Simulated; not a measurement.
# GaGd3N, a composed functional: a self-consistent calculation at fixed positions

Program: an electronic-structure code (development build), plane waves with its own PAW datasets. The cell is a known structure type with other elements put in, then strained and with its atoms displaced. It was generated, and needn't be a real material.

## Input

Lengths are in Å, energies in eV and positions fractional. Keys for the starting density, mixing and convergence are left out.

```yaml
crystal:
  lattice:
    - [4.664534, -0.020685, 0.019052]
    - [-0.020685, 4.856051, -0.047479]
    - [0.019052, -0.047479, 4.837745]
  atoms:
    - { symbol: Ga, position: [0.999637, 0.018866, 0.99955] }
    - { symbol: Gd, position: [0.488617, 0.497679, 0.018526] }
    - { symbol: Gd, position: [0.99135, 0.467815, 0.529529] }
    - { symbol: Gd, position: [0.509544, 0.989391, 0.515713] }
    - { symbol: "N", position: [0.51135, 0.507082, 0.492129] }
kpoints:
  mp_grid: { grid: [4, 4, 4], shift: [0.5, 0.5, 0.5] }
magnetization:
  spin_polarized: false
scf:
  occupations: { method: cold, width: 0.1668 }
  lower_state_search: "off"
hamiltonian:
  pseudopotentials: { kind: paw }
  xc: { exchange: slater, correlation: lyp }
basis:
  ecutwfc: 420
```

## Result

- Free energy: -31159.5112 eV per cell, -6231.9022 eV per atom (its zero depends on the PAW datasets)
- Energy extrapolated to zero smearing: -31159.3807 eV per cell
- Valence electrons: 72
- k-points at the start of the run: 32
- Spin: not polarised

Electrons near each atom are the smooth valence density's integral over a sphere (radii in Å: Ga 1.40, Gd 1.40, N 1.02). The spheres may overlap, only waves up to 11 Å⁻¹ are summed, and the values aren't ionic charges.

| Atom | Electrons |
|---|---|
| Ga 1 | 11.91 |
| Gd 2 | 15.95 |
| Gd 3 | 16.01 |
| Gd 4 | 15.94 |
| N 5 | 4.83 |

Long-wave Fourier components of the smooth valence density, as its integral over the cell times exp(-iG·r), in electrons:

| h k l | d, Å | Re | Im |
|---|---|---|---|
| 0 1 0 | 4.855 | -7.25 | -3.25 |
| 0 0 1 | 4.837 | -7.20 | 2.18 |
| 1 0 0 | 4.664 | -7.21 | 0.95 |
| 0 1 -1 | 3.461 | 1.20 | -0.59 |
| 0 1 1 | 3.394 | 1.94 | 0.64 |
| 1 -1 0 | 3.378 | 2.05 | 4.87 |
| 1 0 1 | 3.371 | 1.88 | 0.17 |
| 1 1 0 | 3.349 | 2.18 | -3.57 |
| 1 0 -1 | 3.344 | 2.43 | -4.89 |
| 1 -1 1 | 2.795 | 34.2 | -5.02 |
| 1 1 -1 | 2.764 | 33.5 | 6.67 |
| 1 -1 -1 | 2.745 | 34.3 | 3.03 |
| 1 1 1 | 2.744 | 34.3 | -1.25 |
| 0 2 0 | 2.428 | 35.3 | 2.61 |

This state isn't known to be the ground state.
